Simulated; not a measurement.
# Cr2Te2, r2SCAN +U: a self-consistent calculation at fixed positions

Program: an electronic-structure code (development build), plane waves with its own PAW datasets. The cell is a known structure type with other elements put in, at an estimated volume. It was generated, and needn't be a real material.

## Input

Lengths are in Å, energies in eV and positions fractional. Keys for the starting density, mixing and convergence are left out.

```yaml
crystal:
  lattice:
    - [5.88307908, 2.94153954, 2.94153954]
    - [2.94153954, 5.88307908, 2.94153954]
    - [2.94153954, 2.94153954, 5.88307908]
  atoms:
    - { symbol: Cr, position: [0.0, 0.0, 0.0], spin: 4.0 }
    - { symbol: Cr, position: [0.5, 0.5, 0.5], spin: 4.0 }
    - { symbol: Te, position: [0.25, 0.25, 0.25] }
    - { symbol: Te, position: [0.75, 0.75, 0.75] }
kpoints:
  mp_grid: { grid: [5, 5, 5], shift: [0.5, 0.5, 0.5] }
magnetization:
  spin_polarized: true
scf:
  occupations: { method: fermi_dirac, width: 0.0386 }
hamiltonian:
  pseudopotentials: { kind: paw }
  xc: r2scan
  hubbard:
    projectors: all-electron-ortho-atomic
    sites: [{ species: Cr, l: d, u_eff: 6.13 }]
basis:
  ecutwfc: 500
```

## Result

- Free energy: -20753.0485 eV per cell, -5188.2621 eV per atom (its zero depends on the PAW datasets)
- Energy extrapolated to zero smearing: -20753.0436 eV per cell
- Valence electrons: 60
- k-points at the start of the run: 19
- Spin: collinear
- Total spin moment of the cell: about 8.0 μB

Electrons near each atom are the smooth valence density's integral over a sphere (radii in Å: Cr 1.40, Te 1.40). The spheres may overlap, only waves up to 11 Å⁻¹ are summed, and the values aren't ionic charges. The spin moments are the program's own, from other spheres that don't overlap.

| Atom | Electrons | Spin moment, μB |
|---|---|---|
| Cr 1 | 12.91 | 4.25 |
| Cr 2 | 12.91 | 4.25 |
| Te 3 | 14.16 | -0.46 |
| Te 4 | 14.16 | -0.46 |

Long-wave Fourier components of the smooth valence density, as the integral over the cell of the density times exp(-iG·r), in electrons:

| h k l | d, Å | Re | Im |
|---|---|---|---|
| 0 1 1 | 3.397 | -0.52 | 0.00 |
| 1 1 0 | 3.397 | -0.52 | 0.00 |
| 1 0 1 | 3.397 | -0.52 | 0.00 |
| 2 2 2 | 3.397 | -0.52 | 0.00 |
| 1 1 2 | 2.942 | 37.0 | 0.00 |
| 1 2 1 | 2.942 | 37.0 | 0.00 |
| 2 1 1 | 2.942 | 37.0 | 0.00 |
| 1 0 -1 | 2.080 | 26.7 | 0.00 |
| 0 1 -1 | 2.080 | 26.7 | 0.00 |
| 1 -1 0 | 2.080 | 26.7 | 0.00 |
| 2 3 3 | 2.080 | 26.7 | 0.00 |
| 3 3 2 | 2.080 | 26.7 | 0.00 |
| 3 2 3 | 2.080 | 26.7 | 0.00 |
| 0 0 2 | 1.774 | 1.78 | 0.00 |

This state isn't known to be the ground state.
